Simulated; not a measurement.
# Cr2Cl2O2, a composed functional: a self-consistent calculation at fixed positions

Program: an electronic-structure code (development build), plane waves with its own PAW datasets. The cell is a known structure type with other elements put in, at an estimated volume. It was generated, and needn't be a real material.

## Input

Lengths are in Å, energies in eV and positions fractional. Keys for the starting density, mixing and convergence are left out.

```yaml
crystal:
  lattice:
    - [3.74752, 0.0, 0.0]
    - [0.0, 3.342116, 0.0]
    - [0.0, 0.0, 7.939997]
  atoms:
    - { symbol: Cr, position: [0.0, 0.5, 0.122], spin: 3.0 }
    - { symbol: Cr, position: [0.5, 0.0, 0.878], spin: 3.0 }
    - { symbol: Cl, position: [0.0, 0.0, 0.32] }
    - { symbol: Cl, position: [0.5, 0.5, 0.68] }
    - { symbol: O, position: [0.0, 0.0, 0.935] }
    - { symbol: O, position: [0.5, 0.5, 0.065] }
kpoints:
  mp_grid: { grid: [5, 5, 3], shift: [0, 0, 0] }
magnetization:
  spin_polarized: true
scf:
  occupations: { method: fermi_dirac }
hamiltonian:
  pseudopotentials: { kind: paw }
  xc:
    exchange: pbe
    correlation: pbe
    exx: { coeff: 0.229, omega: 0.23 }
basis:
  ecutwfc: 420
```

## Result

- Free energy: -10053.7566 eV per cell, -1675.6261 eV per atom (its zero depends on the PAW datasets)
- Energy extrapolated to zero smearing: -10053.7566 eV per cell
- Valence electrons: 54
- k-points at the start of the run: 18
- Spin: collinear
- Total spin moment of the cell: about 6.0 μB

Electrons near each atom are the smooth valence density's integral over a sphere (radii in Å: Cr 1.40, Cl 1.28, O 0.95). The spheres may overlap, only waves up to 11 Å⁻¹ are summed, and the values aren't ionic charges. The spin moments are the program's own, from other spheres that don't overlap.

| Atom | Electrons | Spin moment, μB |
|---|---|---|
| Cr 1 | 13.64 | 2.44 |
| Cr 2 | 13.64 | 2.44 |
| Cl 3 | 6.31 | -0.01 |
| Cl 4 | 6.31 | -0.01 |
| O 5 | 5.76 | -0.01 |
| O 6 | 5.76 | -0.01 |

Long-wave Fourier components of the smooth valence density, as its integral over the cell times exp(-iG·r), in electrons:

| h k l | d, Å | Re | Im |
|---|---|---|---|
| 0 0 1 | 7.940 | 23.9 | 0.00 |
| 0 0 2 | 3.970 | 1.73 | 0.00 |
| 1 0 1 | 3.389 | 0.00 | -17.2 |
| 1 0 -1 | 3.389 | 0.00 | 17.2 |
| 0 1 1 | 3.080 | 0.00 | 10.0 |
| 0 1 -1 | 3.080 | 0.00 | -10.0 |
| 1 0 2 | 2.725 | 0.00 | -6.65 |
| 1 0 -2 | 2.725 | 0.00 | 6.65 |
| 0 0 3 | 2.647 | -3.05 | 0.00 |
| 0 1 2 | 2.557 | 0.00 | 26.5 |
| 0 1 -2 | 2.557 | 0.00 | -26.5 |
| 1 1 0 | 2.494 | -3.29 | 0.00 |
| 1 -1 0 | 2.494 | -3.29 | 0.00 |
| 1 1 1 | 2.380 | -6.29 | 0.00 |

This state isn't known to be the ground state.
